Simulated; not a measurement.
# Nb2S2C, a composed functional: a self-consistent calculation at fixed positions

Program: an electronic-structure code (development build), plane waves with its own PAW datasets. The cell matches entry 1532142 of the Crystallography Open Database, at 0.970 times its volume per atom.

## Input

Lengths are in Å, energies in eV and positions fractional. Keys for the starting density, mixing and convergence are left out.

```yaml
crystal:
  lattice:
    - [3.236161, 0.0, 0.0]
    - [-1.61808, 2.8026, 0.0]
    - [0.0, 0.0, 8.46114]
  atoms:
    - { symbol: Nb, position: [0.3333, 0.6667, 0.141] }
    - { symbol: Nb, position: [0.6667, 0.3333, 0.859] }
    - { symbol: S, position: [0.3333, 0.6667, 0.667] }
    - { symbol: S, position: [0.6667, 0.3333, 0.333] }
    - { symbol: C, position: [0.0, 0.0, 0.0] }
kpoints:
  mp_grid: { grid: [6, 6, 2], shift: [0.0, 0.0, 0.5] }
magnetization:
  spin_polarized: false
scf:
  occupations: { method: fermi_dirac, width: 0.0899 }
  lower_state_search: "off"
hamiltonian:
  pseudopotentials: { kind: paw }
  xc: { exchange: r2scan, correlation: pbesol }
basis:
  ecutwfc: 500
```

## Result

- Free energy: -11216.4468 eV per cell, -2243.2894 eV per atom (its zero depends on the PAW datasets)
- Energy extrapolated to zero smearing: -11216.4249 eV per cell
- Valence electrons: 42
- k-points at the start of the run: 21
- Spin: not polarised

Electrons near each atom are the smooth valence density's integral over a sphere (radii in Å: Nb 1.40, S 1.32, C 1.06). The spheres may overlap, only waves up to 11 Å⁻¹ are summed, and the values aren't ionic charges.

| Atom | Electrons |
|---|---|
| Nb 1 | 11.61 |
| Nb 2 | 11.61 |
| S 3 | 5.49 |
| S 4 | 5.49 |
| C 5 | 4.10 |

Long-wave Fourier components of the smooth valence density, as its integral over the cell times exp(-iG·r), in electrons:

| h k l | d, Å | Re | Im |
|---|---|---|---|
| 0 0 1 | 8.461 | 13.2 | 0.00 |
| 0 0 2 | 4.231 | -4.47 | 0.00 |
| 0 0 3 | 2.820 | -4.08 | 0.00 |
| 0 1 0 | 2.803 | -6.33 | 0.00 |
| 1 0 0 | 2.803 | -6.33 | 0.00 |
| 1 -1 0 | 2.803 | -6.33 | 0.00 |
| 0 1 1 | 2.660 | 4.10 | 0.00 |
| 0 1 -1 | 2.660 | -5.20 | 0.00 |
| 1 0 1 | 2.660 | -5.20 | 0.00 |
| 1 0 -1 | 2.660 | 4.10 | 0.00 |
| 1 -1 1 | 2.660 | 4.10 | 0.00 |
| 1 -1 -1 | 2.660 | -5.20 | 0.00 |
| 0 1 2 | 2.336 | 13.9 | 0.00 |
| 0 1 -2 | 2.336 | -6.91 | 0.00 |

This state isn't known to be the ground state.
